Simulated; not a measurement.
# TiTe2, r2SCAN with spin-orbit coupling: a self-consistent calculation at fixed positions

Program: an electronic-structure code (development build), plane waves with its own PAW datasets. The cell is a known structure type with other elements put in, at an estimated volume. It was generated, and needn't be a real material.

## Input

Lengths are in Å, energies in eV and positions fractional. Keys for the starting density, mixing and convergence are left out.

```yaml
crystal:
  lattice:
    - [2.183175, 3.781366, 0.0]
    - [-2.183175, 3.781366, 0.0]
    - [0.0, 0.0, 4.664116]
  atoms:
    - { symbol: Ti, position: [0.0, 0.0, 0.0] }
    - { symbol: Te, position: [0.3333, 0.3334, 0.5] }
    - { symbol: Te, position: [0.6666, 0.6667, 0.5] }
kpoints:
  mp_grid: { grid: [5, 5, 4], shift: [0.0, 0.0, 0.5] }
magnetization:
  noncollinear: true
  spin_orbit: true
scf:
  occupations: { method: fermi_dirac }
hamiltonian:
  pseudopotentials: { kind: paw_fr }
  xc: r2scan
basis:
  ecutwfc: 500
```

## Result

- Free energy: -16464.2976 eV per cell, -5488.0992 eV per atom (its zero depends on the PAW datasets)
- Energy extrapolated to zero smearing: -16464.1835 eV per cell
- Valence electrons: 44
- k-points at the start of the run: 18
- Spin: spinor wavefunctions, with every site's spin moment under 0.01 μB

Electrons near each atom are the smooth valence density's integral over a sphere (radii in Å: Ti 1.40, Te 1.40). The spheres may overlap, only waves up to 11 Å⁻¹ are summed, and the values aren't ionic charges.

| Atom | Electrons |
|---|---|
| Ti 1 | 10.41 |
| Te 2 | 14.50 |
| Te 3 | 14.50 |

Long-wave Fourier components of the smooth valence density, as its integral over the cell times exp(-iG·r), in electrons:

| h k l | d, Å | Re | Im |
|---|---|---|---|
| 0 0 1 | 4.664 | -15.5 | 0.00 |
| 0 1 0 | 3.781 | -2.70 | 0.00 |
| 1 0 0 | 3.781 | -2.70 | 0.00 |
| 1 1 0 | 3.781 | -2.70 | 0.00 |
| 0 1 1 | 2.937 | 16.3 | 0.00 |
| 0 1 -1 | 2.937 | 16.3 | 0.00 |
| 1 0 1 | 2.937 | 16.3 | 0.00 |
| 1 0 -1 | 2.937 | 16.3 | 0.00 |
| 1 1 1 | 2.937 | 16.3 | 0.00 |
| 1 1 -1 | 2.937 | 16.3 | 0.00 |
| 0 0 2 | 2.332 | 20.3 | 0.00 |
| 1 -1 0 | 2.183 | 18.9 | 0.01 |
| 1 2 0 | 2.183 | 18.9 | 0.00 |
| 2 1 0 | 2.183 | 18.9 | 0.00 |

A later search on this cell and these settings reached a lower state, so the state above isn't the ground state.
